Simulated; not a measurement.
# Cl2B6Eu4, PBE: a self-consistent calculation at fixed positions

Program: an electronic-structure code (development build), plane waves with its own PAW datasets. The cell is a known structure type with other elements put in, then strained and with its atoms displaced. It was generated, and needn't be a real material.

## Input

Lengths are in Å, energies in eV and positions fractional. Keys for the starting density, mixing and convergence are left out.

```yaml
crystal:
  lattice:
    - [3.962184, -0.004569, -0.001802]
    - [-1.985049, 3.429583, 0.002044]
    - [-0.007126, 0.00522, 15.65052]
  atoms:
    - { symbol: Cl, position: [0.00076, 0.99902, 0.497522] }
    - { symbol: Cl, position: [0.028625, 0.028005, 0.002209] }
    - { symbol: B, position: [0.666506, 0.818389, 0.247797] }
    - { symbol: B, position: [0.835384, 0.662883, 0.754058] }
    - { symbol: B, position: [0.156802, 0.853238, 0.24742] }
    - { symbol: B, position: [0.325794, 0.158172, 0.752647] }
    - { symbol: B, position: [0.20729, 0.359297, 0.25538] }
    - { symbol: B, position: [0.846889, 0.176122, 0.743723] }
    - { symbol: Eu, position: [0.686422, 0.37913, 0.375704] }
    - { symbol: Eu, position: [0.343342, 0.666705, 0.862185] }
    - { symbol: Eu, position: [0.674951, 0.338721, 0.135562] }
    - { symbol: Eu, position: [0.353649, 0.65995, 0.631799] }
kpoints:
  mp_grid: { grid: [5, 5, 2], shift: [0.5, 0.5, 0.0] }
magnetization:
  spin_polarized: false
scf:
  occupations: { method: fermi_dirac }
  lower_state_search: "off"
hamiltonian:
  pseudopotentials: { kind: paw }
  xc: pbe
basis:
  ecutwfc: 420
```

## Result

- Free energy: -38140.5209 eV per cell, -3178.3767 eV per atom (its zero depends on the PAW datasets)
- Energy extrapolated to zero smearing: -38139.0167 eV per cell
- Valence electrons: 100
- k-points at the start of the run: 26
- Spin: not polarised

Electrons near each atom are the smooth valence density's integral over a sphere (radii in Å: Cl 1.28, B 1.15, Eu 1.40). The spheres may overlap, only waves up to 11 Å⁻¹ are summed, and the values aren't ionic charges.

| Atom | Electrons |
|---|---|
| Cl 1 | 6.25 |
| Cl 2 | 6.23 |
| B 3 | 2.83 |
| B 4 | 2.81 |
| B 5 | 2.80 |
| B 6 | 2.81 |
| B 7 | 2.81 |
| B 8 | 2.81 |
| Eu 9 | 14.84 |
| Eu 10 | 14.90 |
| Eu 11 | 14.88 |
| Eu 12 | 14.86 |

Long-wave Fourier components of the smooth valence density, as its integral over the cell times exp(-iG·r), in electrons:

| h k l | d, Å | Re | Im |
|---|---|---|---|
| 0 0 1 | 15.650 | -1.32 | 0.49 |
| 0 0 2 | 7.825 | -9.51 | 0.05 |
| 0 0 3 | 5.217 | -2.71 | -2.44 |
| 0 0 4 | 3.913 | -25.3 | 1.58 |
| 1 -1 0 | 3.434 | -7.39 | 0.05 |
| 0 1 0 | 3.427 | -15.1 | 1.27 |
| 1 0 0 | 3.427 | -11.8 | 0.98 |
| 1 -1 -1 | 3.355 | 24.5 | 0.57 |
| 1 -1 1 | 3.353 | -27.4 | 0.04 |
| 0 1 1 | 3.348 | -20.4 | 0.05 |
| 1 0 -1 | 3.348 | -23.9 | 0.83 |
| 0 1 -1 | 3.348 | 24.8 | -2.84 |
| 1 0 1 | 3.347 | 24.4 | -3.72 |
| 1 -1 -2 | 3.146 | 5.70 | -1.84 |

This state isn't known to be the ground state.
